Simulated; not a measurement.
# Pd4Nd2Si4, PBE: a self-consistent calculation at fixed positions

Program: an electronic-structure code (development build), plane waves with its own PAW datasets. The cell is strained, with displaced atoms. It was generated, and needn't be a real material.

## Input

Lengths are in Å, energies in eV and positions fractional. Keys for the starting density, mixing and convergence are left out.

```yaml
crystal:
  lattice:
    - [-2.03489, 1.976633, 4.929426]
    - [4.245098, 0.053814, 0.051631]
    - [2.142518, 6.323658, -5.051011]
  atoms:
    - { symbol: Pd, position: [0.112239, 0.222898, 0.644176] }
    - { symbol: Pd, position: [0.635064, 0.272193, 0.13447] }
    - { symbol: Pd, position: [0.392068, 0.741772, 0.873512] }
    - { symbol: Pd, position: [0.875223, 0.728418, 0.376563] }
    - { symbol: Nd, position: [0.990278, 0.991131, 0.999472] }
    - { symbol: Nd, position: [0.488073, 0.999287, 0.484939] }
    - { symbol: Si, position: [0.037747, 0.366254, 0.316115] }
    - { symbol: Si, position: [0.570356, 0.369815, 0.812209] }
    - { symbol: Si, position: [0.415438, 0.585617, 0.195694] }
    - { symbol: Si, position: [0.930619, 0.612722, 0.6986] }
kpoints:
  mp_grid: { grid: [4, 5, 3], shift: [0.0, 0.0, 0.0] }
magnetization:
  spin_polarized: false
scf:
  occupations: { method: fermi_dirac }
  lower_state_search: "off"
hamiltonian:
  pseudopotentials: { kind: paw }
  xc: pbe
basis:
  ecutwfc: 420
```

## Result

- Free energy: -45101.9384 eV per cell, -4510.1938 eV per atom (its zero depends on the PAW datasets)
- Energy extrapolated to zero smearing: -45101.3204 eV per cell
- Valence electrons: 116
- k-points at the start of the run: 31
- Spin: not polarised

Electrons near each atom are the smooth valence density's integral over a sphere (radii in Å: Pd 1.40, Nd 1.40, Si 1.40). The spheres may overlap, only waves up to 11 Å⁻¹ are summed, and the values aren't ionic charges.

| Atom | Electrons |
|---|---|
| Pd 1 | 17.54 |
| Pd 2 | 17.63 |
| Pd 3 | 17.53 |
| Pd 4 | 17.59 |
| Nd 5 | 11.52 |
| Nd 6 | 11.51 |
| Si 7 | 3.88 |
| Si 8 | 3.69 |
| Si 9 | 3.58 |
| Si 10 | 3.67 |

Long-wave Fourier components of the smooth valence density, as its integral over the cell times exp(-iG·r), in electrons:

| h k l | d, Å | Re | Im |
|---|---|---|---|
| 0 0 1 | 7.740 | 0.60 | -0.18 |
| 1 0 0 | 5.113 | 0.77 | 2.93 |
| 1 0 -1 | 4.983 | -39.4 | -0.92 |
| 0 1 0 | 3.939 | 9.40 | 0.10 |
| 0 0 2 | 3.870 | 6.43 | 2.59 |
| 1 -1 -1 | 3.869 | 18.2 | -0.36 |
| 1 0 1 | 3.790 | 12.3 | 1.76 |
| 0 1 1 | 3.756 | -1.93 | 3.00 |
| 1 -1 0 | 3.651 | 1.63 | -2.11 |
| 1 0 -2 | 3.635 | -1.23 | 4.34 |
| 0 1 -1 | 3.308 | -1.74 | -3.49 |
| 1 -1 -2 | 3.298 | 0.86 | 1.16 |
| 0 1 2 | 3.006 | -29.0 | 3.45 |
| 1 -1 1 | 2.928 | -28.8 | 6.44 |

This state isn't known to be the ground state.
